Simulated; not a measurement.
# Hf2Si2Pd2, PBE: a self-consistent calculation at fixed positions

Program: an electronic-structure code (development build), plane waves with its own PAW datasets. The cell is a known structure type with other elements put in, then strained and with its atoms displaced. It was generated, and needn't be a real material.

## Input

Lengths are in Å, energies in eV and positions fractional. Keys for the starting density, mixing and convergence are left out.

```yaml
crystal:
  lattice:
    - [3.344413, 0.04294, 0.061821]
    - [0.04294, 3.292981, 0.021332]
    - [0.163901, 0.056557, 8.439929]
  atoms:
    - { symbol: Hf, position: [0.025737, 0.490885, 0.215016] }
    - { symbol: Hf, position: [0.479712, 0.961579, 0.783381] }
    - { symbol: Si, position: [0.955045, 0.992099, 0.995776] }
    - { symbol: Si, position: [0.480028, 0.498425, 0.010569] }
    - { symbol: Pd, position: [0.018139, 0.51882, 0.644046] }
    - { symbol: Pd, position: [0.507051, 0.006452, 0.352738] }
kpoints:
  mp_grid: { grid: [5, 6, 2], shift: [0.0, 0.5, 0.0] }
magnetization:
  spin_polarized: false
scf:
  occupations: { method: fermi_dirac }
  lower_state_search: "off"
hamiltonian:
  pseudopotentials: { kind: paw }
  xc: pbe
basis:
  ecutwfc: 420
```

## Result

- Free energy: -46658.1274 eV per cell, -7776.3546 eV per atom (its zero depends on the PAW datasets)
- Energy extrapolated to zero smearing: -46658.0666 eV per cell
- Valence electrons: 96
- k-points at the start of the run: 30
- Spin: not polarised

Electrons near each atom are the smooth valence density's integral over a sphere (radii in Å: Hf 1.40, Si 1.40, Pd 1.40). The spheres may overlap, only waves up to 11 Å⁻¹ are summed, and the values aren't ionic charges.

| Atom | Electrons |
|---|---|
| Hf 1 | 24.74 |
| Hf 2 | 24.65 |
| Si 3 | 4.48 |
| Si 4 | 4.60 |
| Pd 5 | 17.44 |
| Pd 6 | 17.44 |

Long-wave Fourier components of the smooth valence density, as the integral over the cell of the density times exp(-iG·r), in electrons:

| h k l | d, Å | Re | Im |
|---|---|---|---|
| 0 0 1 | 8.435 | -3.30 | -0.30 |
| 0 0 2 | 4.218 | -41.0 | -0.71 |
| 1 0 0 | 3.342 | -0.20 | -6.03 |
| 0 1 0 | 3.292 | -0.46 | 4.42 |
| 1 0 1 | 3.148 | 0.86 | -15.9 |
| 0 1 1 | 3.080 | -6.81 | 15.6 |
| 1 0 -1 | 3.067 | -0.90 | 15.0 |
| 0 1 -1 | 3.054 | 6.47 | -15.2 |
| 0 0 3 | 2.812 | 1.92 | 0.20 |
| 1 0 2 | 2.669 | -1.35 | -28.9 |
| 0 1 2 | 2.611 | -0.51 | 30.2 |
| 0 1 -2 | 2.579 | 0.21 | -35.3 |
| 1 0 -2 | 2.572 | 2.45 | 36.6 |
| 1 1 0 | 2.376 | -45.4 | -0.57 |

This state isn't known to be the ground state.
